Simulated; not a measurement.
# Eu3GaO, a composed functional: a self-consistent calculation at fixed positions

Program: an electronic-structure code (development build), plane waves with its own PAW datasets. The cell is a known structure type with other elements put in, at an estimated volume. It was generated, and needn't be a real material.

## Input

Lengths are in Å, energies in eV and positions fractional. Keys for the starting density, mixing and convergence are left out.

```yaml
crystal:
  lattice:
    - [4.956394, 0.0, 0.0]
    - [0.0, 4.956394, 0.0]
    - [0.0, 0.0, 4.956394]
  atoms:
    - { symbol: Eu, position: [0.5, 0.0, 0.0] }
    - { symbol: Eu, position: [0.0, 0.5, 0.0] }
    - { symbol: Eu, position: [0.0, 0.0, 0.5] }
    - { symbol: Ga, position: [0.5, 0.5, 0.5] }
    - { symbol: O, position: [0.0, 0.0, 0.0] }
kpoints:
  mp_grid: { grid: [4, 4, 4], shift: [0.0, 0.0, 0.0] }
magnetization:
  spin_polarized: false
scf:
  occupations: { method: cold, width: 0.1287 }
hamiltonian:
  pseudopotentials: { kind: paw }
  xc: { exchange: r2scan, correlation: pbe }
basis:
  ecutwfc: 500
```

## Result

- Free energy: -30678.1870 eV per cell, -6135.6374 eV per atom (its zero depends on the PAW datasets)
- Energy extrapolated to zero smearing: -30678.1665 eV per cell
- Valence electrons: 70
- k-points at the start of the run: 36 (the crystal's symmetry wasn't imposed)
- Spin: not polarised

Electrons near each atom are the smooth valence density's integral over a sphere (radii in Å: Eu 1.40, Ga 1.40, O 0.95). The spheres may overlap, only waves up to 11 Å⁻¹ are summed, and the values aren't ionic charges.

| Atom | Electrons |
|---|---|
| Eu 1 | 14.75 |
| Eu 2 | 14.75 |
| Eu 3 | 14.75 |
| Ga 4 | 11.87 |
| O 5 | 5.72 |

Long-wave Fourier components of the smooth valence density, as its integral over the cell times exp(-iG·r), in electrons:

| h k l | d, Å | Re | Im |
|---|---|---|---|
| 0 0 1 | 4.956 | 7.33 | 0.00 |
| 0 1 0 | 4.956 | 7.33 | 0.00 |
| 1 0 0 | 4.956 | 7.33 | 0.00 |
| 0 1 1 | 3.505 | 3.91 | 0.00 |
| 0 1 -1 | 3.505 | 3.91 | 0.00 |
| 1 0 1 | 3.505 | 3.91 | 0.00 |
| 1 0 -1 | 3.505 | 3.91 | 0.00 |
| 1 1 0 | 3.505 | 3.91 | 0.00 |
| 1 -1 0 | 3.505 | 3.91 | 0.00 |
| 1 1 1 | 2.862 | -32.0 | 0.00 |
| 1 1 -1 | 2.862 | -32.0 | 0.00 |
| 1 -1 1 | 2.862 | -32.0 | 0.00 |
| 1 -1 -1 | 2.862 | -32.0 | 0.00 |
| 0 0 2 | 2.478 | 35.8 | 0.00 |

This state isn't known to be the ground state.
